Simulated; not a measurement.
# Sc4Fe8, a composed functional: a self-consistent calculation at fixed positions

Program: an electronic-structure code (development build), plane waves with its own PAW datasets. The cell is strained, with displaced atoms. It was generated, and needn't be a real material.

## Input

Lengths are in Å, energies in eV and positions fractional. Keys for the starting density, mixing and convergence are left out.

```yaml
crystal:
  lattice:
    - [-3.529425, 7.052891, 3.533086]
    - [3.529047, -0.002684, 3.538076]
    - [3.528721, 3.527272, -0.002358]
  atoms:
    - { symbol: Sc, position: [0.002203, 0.050392, 0.949681] }
    - { symbol: Sc, position: [0.503648, 0.467063, 0.00394] }
    - { symbol: Sc, position: [0.112572, 0.434964, 0.254638] }
    - { symbol: Sc, position: [0.622092, 0.884216, 0.245451] }
    - { symbol: Fe, position: [0.323107, 0.96333, 0.603493] }
    - { symbol: Fe, position: [0.807338, 0.442404, 0.598527] }
    - { symbol: Fe, position: [0.069902, 0.696957, 0.594897] }
    - { symbol: Fe, position: [0.548869, 0.194828, 0.619524] }
    - { symbol: Fe, position: [0.335424, 0.905724, 0.13517] }
    - { symbol: Fe, position: [0.81565, 0.451603, 0.084036] }
    - { symbol: Fe, position: [0.328414, 0.403348, 0.62028] }
    - { symbol: Fe, position: [0.838183, 0.935625, 0.667386] }
kpoints:
  mp_grid: { grid: [3, 4, 5], shift: [0.0, 0.5, 0.0] }
magnetization:
  spin_polarized: false
scf:
  occupations: { method: cold, width: 0.157 }
  lower_state_search: "off"
hamiltonian:
  pseudopotentials: { kind: paw }
  xc:
    exchange: { pbe: { weight: 1.0, kappa: 0.567, mu: 0.2786 } }
    correlation: lda
basis:
  ecutwfc: 420
```

## Result

- Free energy: -44864.1195 eV per cell, -3738.6766 eV per atom (its zero depends on the PAW datasets)
- Energy extrapolated to zero smearing: -44864.1202 eV per cell
- Valence electrons: 172
- k-points at the start of the run: 30
- Spin: not polarised

Electrons near each atom are the smooth valence density's integral over a sphere (radii in Å: Sc 1.40, Fe 1.40). The spheres may overlap, only waves up to 11 Å⁻¹ are summed, and the values aren't ionic charges.

| Atom | Electrons |
|---|---|
| Sc 1 | 9.75 |
| Sc 2 | 9.70 |
| Sc 3 | 9.73 |
| Sc 4 | 9.69 |
| Fe 5 | 16.01 |
| Fe 6 | 15.90 |
| Fe 7 | 15.91 |
| Fe 8 | 16.10 |
| Fe 9 | 15.97 |
| Fe 10 | 15.94 |
| Fe 11 | 16.10 |
| Fe 12 | 15.97 |

Long-wave Fourier components of the smooth valence density, as the integral over the cell of the density times exp(-iG·r), in electrons:

| h k l | d, Å | Re | Im |
|---|---|---|---|
| 1 0 0 | 8.152 | -2.58 | -0.34 |
| 0 1 0 | 4.267 | -1.31 | -2.58 |
| 1 0 1 | 4.257 | -2.81 | 11.4 |
| 0 1 1 | 4.256 | 7.74 | 7.29 |
| 1 -1 0 | 4.080 | -21.4 | -26.6 |
| 0 0 1 | 4.079 | -22.6 | 22.6 |
| 2 0 0 | 4.076 | -9.83 | 29.4 |
| 1 1 1 | 4.076 | -18.5 | -19.7 |
| 1 1 0 | 3.538 | -2.40 | 1.50 |
| 1 -1 -1 | 3.529 | -5.39 | -4.13 |
| 2 0 1 | 3.527 | -8.62 | 1.42 |
| 1 0 -1 | 3.243 | 3.74 | 3.31 |
| 2 1 1 | 3.240 | -7.71 | -2.64 |
| 2 -1 0 | 3.239 | 1.95 | 9.13 |

This state isn't known to be the ground state. Spin polarisation was switched off, and a magnetic state may lie much lower.
